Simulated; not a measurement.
# Ag2Hg2As2S6, PBE: a self-consistent calculation at fixed positions

Program: an electronic-structure code (development build), plane waves with its own PAW datasets. The cell is strained, with displaced atoms. It was generated, and needn't be a real material.

## Input

Lengths are in Å, energies in eV and positions fractional. Keys for the starting density, mixing and convergence are left out.

```yaml
crystal:
  lattice:
    - [-7.647692, 0.007066, -0.02383]
    - [-1.382311, -5.591138, 2.972508]
    - [-1.392623, 5.588788, 2.963254]
  atoms:
    - { symbol: Ag, position: [0.77155, 0.950815, 0.008738] }
    - { symbol: Ag, position: [0.27005, 0.031262, 0.984033] }
    - { symbol: Hg, position: [0.225643, 0.715869, 0.349536] }
    - { symbol: Hg, position: [0.712178, 0.318003, 0.686905] }
    - { symbol: As, position: [0.718671, 0.675295, 0.359105] }
    - { symbol: As, position: [0.211925, 0.38331, 0.665648] }
    - { symbol: S, position: [0.58309, 0.431586, 0.45193] }
    - { symbol: S, position: [0.07912, 0.43307, 0.421436] }
    - { symbol: S, position: [0.022802, 0.187182, 0.772246] }
    - { symbol: S, position: [0.527548, 0.752451, 0.184261] }
    - { symbol: S, position: [0.575479, 0.0028, 0.753179] }
    - { symbol: S, position: [0.07203, 0.763371, 0.996349] }
kpoints:
  mp_grid: { grid: [3, 4, 4], shift: [0.5, 0.5, 0.5] }
magnetization:
  spin_polarized: false
scf:
  occupations: { method: fermi_dirac }
  lower_state_search: "off"
hamiltonian:
  pseudopotentials: { kind: paw }
  xc: pbe
basis:
  ecutwfc: 420
```

## Result

- Free energy: -57933.1629 eV per cell, -4827.7636 eV per atom (its zero depends on the PAW datasets)
- Energy extrapolated to zero smearing: -57933.1627 eV per cell
- Valence electrons: 144
- k-points at the start of the run: 24
- Spin: not polarised

Electrons near each atom are the smooth valence density's integral over a sphere (radii in Å: Ag 1.40, Hg 1.40, As 1.40, S 1.32). The spheres may overlap, only waves up to 11 Å⁻¹ are summed, and the values aren't ionic charges.

| Atom | Electrons |
|---|---|
| Ag 1 | 18.07 |
| Ag 2 | 18.07 |
| Hg 3 | 18.57 |
| Hg 4 | 18.65 |
| As 5 | 14.33 |
| As 6 | 14.36 |
| S 7 | 5.43 |
| S 8 | 5.45 |
| S 9 | 5.29 |
| S 10 | 5.47 |
| S 11 | 5.50 |
| S 12 | 5.55 |

Long-wave Fourier components of the smooth valence density, as the integral over the cell of the density times exp(-iG·r), in electrons:

| h k l | d, Å | Re | Im |
|---|---|---|---|
| 1 0 0 | 6.938 | -0.62 | 0.16 |
| 0 1 -1 | 5.590 | 2.12 | 1.50 |
| 0 1 0 | 5.252 | 4.30 | 6.80 |
| 0 0 1 | 5.245 | 0.50 | 5.28 |
| 1 0 1 | 5.223 | -3.25 | 2.21 |
| 1 1 0 | 5.221 | 2.14 | -0.11 |
| 1 -1 1 | 4.358 | 9.78 | -7.53 |
| 1 1 -1 | 4.348 | -5.79 | 1.54 |
| 1 -1 0 | 3.595 | -4.47 | 1.86 |
| 1 0 -1 | 3.590 | 7.57 | -1.56 |
| 2 0 1 | 3.569 | 1.54 | 18.4 |
| 2 1 0 | 3.565 | -7.46 | 13.1 |
| 2 0 0 | 3.469 | -58.5 | -25.0 |
| 1 1 1 | 3.276 | -11.3 | 0.67 |

This state isn't known to be the ground state.
